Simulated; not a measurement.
# Cu2O2, PBE +U: a self-consistent calculation at fixed positions

Program: an electronic-structure code (development build), plane waves with its own PAW datasets. The cell is a known structure type with other elements put in, at an estimated volume. It was generated, and needn't be a real material.

## Input

Lengths are in Å, energies in eV and positions fractional. Keys for the starting density, mixing and convergence are left out.

```yaml
crystal:
  lattice:
    - [2.09054682, 2.09054682, 0.0]
    - [-2.09054682, 2.09054682, 0.0]
    - [0.0, 0.0, 4.18109364]
  atoms:
    - { symbol: Cu, position: [0.0, 0.0, 0.0], spin: 1.0 }
    - { symbol: Cu, position: [0.5, 0.5, 0.5], spin: 1.0 }
    - { symbol: O, position: [0.0, 0.0, 0.5] }
    - { symbol: O, position: [0.5, 0.5, 0.0] }
kpoints:
  mp_grid: { grid: [6, 6, 4], shift: [0.0, 0.0, 0.0] }
magnetization:
  spin_polarized: true
scf:
  occupations: { method: fermi_dirac }
hamiltonian:
  pseudopotentials: { kind: paw }
  xc: pbe
  hubbard:
    projectors: all-electron-ortho-atomic
    sites: [{ species: Cu, l: d, u_eff: 3.65 }]
basis:
  ecutwfc: 420
```

## Result

- Free energy: -14380.1561 eV per cell, -3595.0390 eV per atom (its zero depends on the PAW datasets)
- Energy extrapolated to zero smearing: -14380.1160 eV per cell
- Valence electrons: 50
- k-points at the start of the run: 30
- Spin: collinear
- Total spin moment of the cell: about 1.2 μB

Electrons near each atom are the smooth valence density's integral over a sphere (radii in Å: Cu 1.40, O 0.95). The spheres may overlap, only waves up to 11 Å⁻¹ are summed, and the values aren't ionic charges. The spin moments are the program's own, from other spheres that don't overlap.

| Atom | Electrons | Spin moment, μB |
|---|---|---|
| Cu 1 | 18.85 | 0.36 |
| Cu 2 | 18.85 | 0.36 |
| O 3 | 5.62 | 0.24 |
| O 4 | 5.62 | 0.24 |

Long-wave Fourier components of the smooth valence density, as its integral over the cell times exp(-iG·r), in electrons:

| h k l | d, Å | Re | Im |
|---|---|---|---|
| 0 1 1 | 2.414 | 18.5 | 0.00 |
| 0 1 -1 | 2.414 | 18.5 | 0.00 |
| 1 0 1 | 2.414 | 18.5 | 0.00 |
| 1 0 -1 | 2.414 | 18.5 | 0.00 |
| 0 0 2 | 2.091 | 30.0 | 0.00 |
| 1 1 0 | 2.091 | 29.9 | 0.00 |
| 1 -1 0 | 2.091 | 29.9 | 0.00 |
| 0 2 0 | 1.478 | 20.4 | 0.00 |
| 1 1 2 | 1.478 | 20.4 | 0.00 |
| 1 1 -2 | 1.478 | 20.4 | 0.00 |
| 1 -1 2 | 1.478 | 20.4 | 0.00 |
| 1 -1 -2 | 1.478 | 20.4 | 0.00 |
| 2 0 0 | 1.478 | 20.4 | 0.00 |
| 0 1 3 | 1.261 | 11.4 | 0.00 |

This state isn't known to be the ground state.
